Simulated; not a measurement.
# S6Ba2Ag2Er2, PBE: a self-consistent calculation at fixed positions

Program: an electronic-structure code (development build), plane waves with its own PAW datasets. The cell is strained, with displaced atoms. It was generated, and needn't be a real material.

## Input

Lengths are in Å, energies in eV and positions fractional. Keys for the starting density, mixing and convergence are left out.

```yaml
crystal:
  lattice:
    - [-0.069238, 4.024745, -0.025365]
    - [8.739607, -2.161922, -0.143727]
    - [2.104659, 0.018752, -8.390274]
  atoms:
    - { symbol: S, position: [0.483623, 0.98072, 0.519758] }
    - { symbol: S, position: [0.708674, 0.353261, 0.685787] }
    - { symbol: S, position: [0.307664, 0.63426, 0.330699] }
    - { symbol: S, position: [0.038225, 0.043995, 0.981167] }
    - { symbol: S, position: [0.296541, 0.669424, 0.865596] }
    - { symbol: S, position: [0.733497, 0.349271, 0.153292] }
    - { symbol: Ba, position: [0.17178, 0.257738, 0.420204] }
    - { symbol: Ba, position: [0.883788, 0.710879, 0.571969] }
    - { symbol: Ag, position: [0.502268, 0.015388, 0.786924] }
    - { symbol: Ag, position: [0.432395, 0.985381, 0.213869] }
    - { symbol: Er, position: [0.123412, 0.349148, 0.920401] }
    - { symbol: Er, position: [0.918654, 0.689604, 0.066547] }
kpoints:
  mp_grid: { grid: [5, 2, 2], shift: [0.0, 0.0, 0.0] }
magnetization:
  spin_polarized: false
scf:
  occupations: { method: fermi_dirac }
  lower_state_search: "off"
hamiltonian:
  pseudopotentials: { kind: paw }
  xc: pbe
basis:
  ecutwfc: 420
```

## Result

- Free energy: -56681.2138 eV per cell, -4723.4345 eV per atom (its zero depends on the PAW datasets)
- Energy extrapolated to zero smearing: -56680.5904 eV per cell
- Valence electrons: 138
- k-points at the start of the run: 12
- Spin: not polarised

Electrons near each atom are the smooth valence density's integral over a sphere (radii in Å: S 1.32, Ba 1.40, Ag 1.40, Er 1.40). The spheres may overlap, only waves up to 11 Å⁻¹ are summed, and the values aren't ionic charges.

| Atom | Electrons |
|---|---|
| S 1 | 5.43 |
| S 2 | 5.33 |
| S 3 | 5.29 |
| S 4 | 5.33 |
| S 5 | 5.49 |
| S 6 | 5.40 |
| Ba 7 | 7.40 |
| Ba 8 | 7.43 |
| Ag 9 | 18.00 |
| Ag 10 | 17.89 |
| Er 11 | 20.03 |
| Er 12 | 20.00 |

Long-wave Fourier components of the smooth valence density, as the integral over the cell of the density times exp(-iG·r), in electrons:

| h k l | d, Å | Re | Im |
|---|---|---|---|
| 0 1 0 | 8.401 | 11.4 | 1.30 |
| 0 0 1 | 8.351 | 31.7 | 2.26 |
| 0 1 1 | 6.889 | 4.14 | -0.28 |
| 0 1 -1 | 5.274 | -19.0 | 2.14 |
| 0 2 1 | 4.221 | -9.35 | 5.24 |
| 0 1 2 | 4.201 | -3.30 | 1.26 |
| 0 2 0 | 4.201 | 3.88 | 1.41 |
| 0 0 2 | 4.175 | 1.01 | 2.81 |
| 1 -1 0 | 3.945 | -27.0 | -7.26 |
| 1 0 0 | 3.880 | 0.72 | -11.5 |
| 1 -1 -1 | 3.635 | 10.9 | 1.27 |
| 1 0 1 | 3.622 | 17.7 | -4.76 |
| 1 -1 1 | 3.503 | -15.2 | -1.89 |
| 0 2 2 | 3.445 | -40.9 | 0.81 |

This state isn't known to be the ground state. Spin polarisation was switched off, and a magnetic state may lie much lower.
